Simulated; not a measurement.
# NdP, PBE: a self-consistent calculation at fixed positions

Program: an electronic-structure code (development build), plane waves with its own PAW datasets. The cell is a known structure type with other elements put in, then strained and with its atoms displaced. It was generated, and needn't be a real material.

## Input

Lengths are in Å, energies in eV and positions fractional. Keys for the starting density, mixing and convergence are left out.

```yaml
crystal:
  lattice:
    - [0.052927, 2.977502, 2.883435]
    - [2.979529, -0.020226, 2.956588]
    - [2.959872, 3.030998, -0.000569]
  atoms:
    - { symbol: Nd, position: [0.987482, 0.010663, 0.983849] }
    - { symbol: P, position: [0.451427, 0.52937, 0.531996] }
kpoints:
  mp_grid: { grid: [5, 5, 5], shift: [0.0, 0.5, 0.0] }
magnetization:
  spin_polarized: false
scf:
  occupations: { method: fermi_dirac }
  lower_state_search: "off"
hamiltonian:
  pseudopotentials: { kind: paw }
  xc: pbe
basis:
  ecutwfc: 420
```

## Result

- Free energy: -8088.0012 eV per cell, -4044.0006 eV per atom (its zero depends on the PAW datasets)
- Energy extrapolated to zero smearing: -8087.6898 eV per cell
- Valence electrons: 19
- k-points at the start of the run: 63
- Spin: not polarised

Electrons near each atom are the smooth valence density's integral over a sphere (radii in Å: Nd 1.40, P 1.39). The spheres may overlap, only waves up to 11 Å⁻¹ are summed, and the values aren't ionic charges.

| Atom | Electrons |
|---|---|
| Nd 1 | 11.48 |
| P 2 | 4.52 |

Long-wave Fourier components of the smooth valence density, as the integral over the cell of the density times exp(-iG·r), in electrons:

| h k l | d, Å | Re | Im |
|---|---|---|---|
| 0 1 0 | 3.460 | 5.27 | -0.06 |
| 1 1 1 | 3.429 | 5.17 | 1.07 |
| 0 0 1 | 3.428 | 5.22 | 1.27 |
| 1 0 0 | 3.347 | 5.21 | -0.12 |
| 1 0 1 | 3.014 | 8.30 | 1.36 |
| 0 1 1 | 2.942 | 7.93 | -0.47 |
| 1 1 0 | 2.919 | 7.96 | 0.29 |
| 0 1 -1 | 2.123 | 4.06 | -0.60 |
| 1 1 2 | 2.118 | 3.98 | 0.64 |
| 1 2 1 | 2.099 | 3.93 | 0.05 |
| 1 -1 0 | 2.093 | 3.86 | 0.71 |
| 2 1 1 | 2.071 | 3.76 | 0.75 |
| 1 0 -1 | 2.047 | 3.64 | 0.09 |
| 1 0 2 | 1.822 | 2.30 | 0.71 |

This state isn't known to be the ground state. Spin polarisation was switched off, and a magnetic state may lie much lower.
